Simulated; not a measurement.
# Cl8Ag2Au2, LDA: a self-consistent calculation at fixed positions

Program: an electronic-structure code (development build), plane waves with its own PAW datasets. The cell is strained, with displaced atoms. It was generated, and needn't be a real material.

## Input

Lengths are in Å, energies in eV and positions fractional. Keys for the starting density, mixing and convergence are left out.

```yaml
crystal:
  lattice:
    - [0.030763, 3.990158, 0.069404]
    - [3.055029, -1.878838, 5.612811]
    - [10.245052, 1.978029, -5.664418]
  atoms:
    - { symbol: Cl, position: [0.32144, 0.13098, 0.136413] }
    - { symbol: Cl, position: [0.820909, 0.377309, 0.353801] }
    - { symbol: Cl, position: [0.709066, 0.843249, 0.831149] }
    - { symbol: Cl, position: [0.194, 0.642537, 0.640225] }
    - { symbol: Cl, position: [0.187253, 0.280523, 0.92123] }
    - { symbol: Cl, position: [0.336226, 0.136866, 0.589309] }
    - { symbol: Cl, position: [0.726141, 0.710983, 0.111444] }
    - { symbol: Cl, position: [0.659852, 0.808328, 0.40383] }
    - { symbol: Ag, position: [0.71635, 0.249438, 0.739978] }
    - { symbol: Ag, position: [0.28618, 0.708917, 0.262465] }
    - { symbol: Au, position: [0.026853, 0.006711, 0.006042] }
    - { symbol: Au, position: [0.538645, 0.483006, 0.489988] }
kpoints:
  mp_grid: { grid: [5, 3, 2], shift: [0.5, 0.0, 0.5] }
magnetization:
  spin_polarized: false
scf:
  occupations: { method: fermi_dirac }
  lower_state_search: "off"
hamiltonian:
  pseudopotentials: { kind: paw }
  xc: lda
basis:
  ecutwfc: 420
```

## Result

- Free energy: -48999.3487 eV per cell, -4083.2791 eV per atom (its zero depends on the PAW datasets)
- Energy extrapolated to zero smearing: -48999.3293 eV per cell
- Valence electrons: 132
- k-points at the start of the run: 15
- Spin: not polarised

Electrons near each atom are the smooth valence density's integral over a sphere (radii in Å: Cl 1.28, Ag 1.40, Au 1.40). The spheres may overlap, only waves up to 11 Å⁻¹ are summed, and the values aren't ionic charges.

| Atom | Electrons |
|---|---|
| Cl 1 | 6.36 |
| Cl 2 | 6.53 |
| Cl 3 | 6.03 |
| Cl 4 | 6.09 |
| Cl 5 | 6.49 |
| Cl 6 | 6.09 |
| Cl 7 | 6.29 |
| Cl 8 | 6.21 |
| Ag 9 | 17.82 |
| Ag 10 | 18.09 |
| Au 11 | 18.35 |
| Au 12 | 18.13 |

Long-wave Fourier components of the smooth valence density, as its integral over the cell times exp(-iG·r), in electrons:

| h k l | d, Å | Re | Im |
|---|---|---|---|
| 0 0 1 | 11.709 | -3.38 | -2.51 |
| 0 1 0 | 6.425 | -1.42 | -0.89 |
| 0 0 2 | 5.855 | 1.57 | -0.29 |
| 0 1 -1 | 5.657 | 4.44 | -7.66 |
| 0 1 1 | 5.608 | 64.6 | 4.83 |
| 0 1 -2 | 4.350 | 7.82 | 0.81 |
| 0 1 2 | 4.306 | 1.79 | -10.7 |
| 0 0 3 | 3.903 | 5.80 | -5.86 |
| 1 0 0 | 3.802 | -9.40 | 1.45 |
| 1 0 1 | 3.795 | 8.54 | -3.71 |
| 1 -1 1 | 3.722 | 17.3 | 0.82 |
| 1 -1 0 | 3.721 | 7.63 | -2.16 |
| 1 0 -1 | 3.460 | 45.3 | -7.31 |
| 1 0 2 | 3.445 | -4.98 | -2.42 |

This state isn't known to be the ground state.
